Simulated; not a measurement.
# Se4Ga2Cd, r2SCAN: a self-consistent calculation at fixed positions

Program: an electronic-structure code (development build), plane waves with its own PAW datasets. The cell is a crystal's, with a point defect. It was generated, and needn't be a real material. It carries a charge of -2 e.

## Input

Lengths are in Å, energies in eV and positions fractional. Keys for the starting density, mixing and convergence are left out.

```yaml
crystal:
  lattice:
    - [0.023047, 5.895066, 0.007898]
    - [6.030237, 0.023047, 0.016848]
    - [3.010902, 2.951678, -5.413056]
  atoms:
    - { symbol: Se, position: [0.396266, 0.360443, 0.736931] }
    - { symbol: Se, position: [0.592883, 0.135425, 0.277385] }
    - { symbol: Se, position: [0.900965, 0.902211, 0.735123] }
    - { symbol: Ga, position: [0.115059, 0.59839, 0.25154] }
    - { symbol: Ga, position: [0.735044, 0.275207, 0.498807] }
    - { symbol: Se, position: [0.516939, 0.521342, 0.974491] }
    - { symbol: Cd, position: [0.994332, 0.967993, 0.040231] }
kpoints:
  mp_grid: { grid: [4, 4, 4], shift: [0.0, 0.5, 0.5] }
magnetization:
  spin_polarized: false
scf:
  occupations: { method: fermi_dirac }
  lower_state_search: "off"
hamiltonian:
  pseudopotentials: { kind: paw }
  xc: r2scan
total_charge: -2
basis:
  ecutwfc: 500
```

## Result

- Free energy: -37746.1957 eV per cell, -5392.3137 eV per atom (its zero depends on the PAW datasets)
- Energy extrapolated to zero smearing: -37746.1486 eV per cell
- Valence electrons: 112
- k-points at the start of the run: 32
- Spin: not polarised

Electrons near each atom are the smooth valence density's integral over a sphere (radii in Å: Se 1.40, Ga 1.40, Cd 1.40). The spheres may overlap, only waves up to 11 Å⁻¹ are summed, and the values aren't ionic charges.

| Atom | Electrons |
|---|---|
| Se 1 | 15.33 |
| Se 2 | 15.16 |
| Se 3 | 15.13 |
| Ga 4 | 12.24 |
| Ga 5 | 12.42 |
| Se 6 | 15.11 |
| Cd 7 | 19.00 |

Long-wave Fourier components of the smooth valence density, as the integral over the cell of the density times exp(-iG·r), in electrons:

| h k l | d, Å | Re | Im |
|---|---|---|---|
| 0 0 1 | 5.425 | 14.2 | 0.47 |
| 0 1 0 | 5.284 | 3.90 | -12.3 |
| 0 1 1 | 5.258 | 2.21 | 14.4 |
| 1 0 0 | 5.186 | -0.44 | 13.0 |
| 1 0 1 | 5.174 | 6.32 | -13.7 |
| 1 1 1 | 4.232 | 16.1 | 3.76 |
| 1 -1 0 | 4.199 | 21.0 | -10.0 |
| 1 1 0 | 3.346 | 35.4 | 43.5 |
| 1 1 2 | 3.327 | 34.2 | -47.3 |
| 1 -1 1 | 3.324 | 34.1 | 42.9 |
| 1 -1 -1 | 3.317 | 34.5 | -40.8 |
| 0 1 -1 | 3.110 | 2.61 | 17.6 |
| 0 1 2 | 3.094 | 2.20 | -8.79 |
| 1 0 -1 | 3.087 | 4.40 | -5.62 |

This state isn't known to be the ground state.
